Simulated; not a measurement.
# Cl2I8P6, a composed functional: a self-consistent calculation at fixed positions

Program: an electronic-structure code (development build), plane waves with its own PAW datasets. The cell is a known structure type with other elements put in, then strained and with its atoms displaced. It was generated, and needn't be a real material.

## Input

Lengths are in Å, energies in eV and positions fractional. Keys for the starting density, mixing and convergence are left out.

```yaml
crystal:
  lattice:
    - [6.8158, 0.030079, 0.019306]
    - [0.030079, 6.907543, -0.001919]
    - [0.024526, -0.002437, 8.818341]
  atoms:
    - { symbol: Cl, position: [0.274098, 0.239779, 0.033503] }
    - { symbol: Cl, position: [0.732558, 0.777915, 0.977334] }
    - { symbol: I, position: [0.470024, 0.050008, 0.669726] }
    - { symbol: I, position: [0.472766, 0.492491, 0.655318] }
    - { symbol: I, position: [0.067074, 0.442861, 0.671659] }
    - { symbol: I, position: [0.032192, 0.016373, 0.677951] }
    - { symbol: I, position: [0.975102, 0.996164, 0.32033] }
    - { symbol: I, position: [0.987029, 0.471551, 0.326633] }
    - { symbol: I, position: [0.529914, 0.505616, 0.328553] }
    - { symbol: I, position: [0.52655, 0.988223, 0.362341] }
    - { symbol: P, position: [0.784806, 0.264341, 0.839682] }
    - { symbol: P, position: [0.225045, 0.73952, 0.872381] }
    - { symbol: P, position: [0.222096, 0.754926, 0.177438] }
    - { symbol: P, position: [0.734219, 0.264272, 0.15005] }
    - { symbol: P, position: [0.233659, 0.266677, 0.491969] }
    - { symbol: P, position: [0.73688, 0.740699, 0.542614] }
kpoints:
  mp_grid: { grid: [3, 3, 2], shift: [0.0, 0.0, 0.0] }
magnetization:
  spin_polarized: false
scf:
  occupations: { method: fermi_dirac, width: 0.0296 }
  lower_state_search: "off"
hamiltonian:
  pseudopotentials: { kind: paw }
  xc:
    exchange: { pbe: { weight: 1.0, kappa: 0.655, mu: 0.2514 } }
    correlation: pbe
basis:
  ecutwfc: 420
```

## Result

- Free energy: -67001.4250 eV per cell, -4187.5891 eV per atom (its zero depends on the PAW datasets)
- Energy extrapolated to zero smearing: -67001.4103 eV per cell
- Valence electrons: 180
- k-points at the start of the run: 10
- Spin: not polarised

Electrons near each atom are the smooth valence density's integral over a sphere (radii in Å: Cl 1.28, I 1.40, P 1.39). The spheres may overlap, only waves up to 11 Å⁻¹ are summed, and the values aren't ionic charges.

| Atom | Electrons |
|---|---|
| Cl 1 | 6.08 |
| Cl 2 | 6.08 |
| I 3 | 15.14 |
| I 4 | 15.18 |
| I 5 | 15.31 |
| I 6 | 15.10 |
| I 7 | 15.10 |
| I 8 | 15.10 |
| I 9 | 15.13 |
| I 10 | 15.12 |
| P 11 | 4.02 |
| P 12 | 3.93 |
| P 13 | 4.01 |
| P 14 | 4.03 |
| P 15 | 4.76 |
| P 16 | 4.16 |

Long-wave Fourier components of the smooth valence density, as its integral over the cell times exp(-iG·r), in electrons:

| h k l | d, Å | Re | Im |
|---|---|---|---|
| 0 0 1 | 8.818 | -48.2 | 0.68 |
| 0 1 0 | 6.907 | 0.41 | -12.9 |
| 1 0 0 | 6.816 | -0.71 | -5.62 |
| 0 1 -1 | 5.439 | -6.06 | 3.68 |
| 0 1 1 | 5.436 | 7.89 | 7.84 |
| 1 0 1 | 5.407 | 20.0 | 1.12 |
| 1 0 -1 | 5.378 | -10.4 | 3.90 |
| 1 1 0 | 4.873 | -5.65 | -0.79 |
| 1 -1 0 | 4.830 | 9.93 | 7.53 |
| 0 0 2 | 4.409 | -40.3 | -1.01 |
| 1 1 1 | 4.271 | 2.06 | -2.16 |
| 1 1 -1 | 4.258 | 7.09 | 4.93 |
| 1 -1 1 | 4.244 | -3.78 | -1.94 |
| 1 -1 -1 | 4.229 | -1.82 | -7.54 |

This state isn't known to be the ground state.
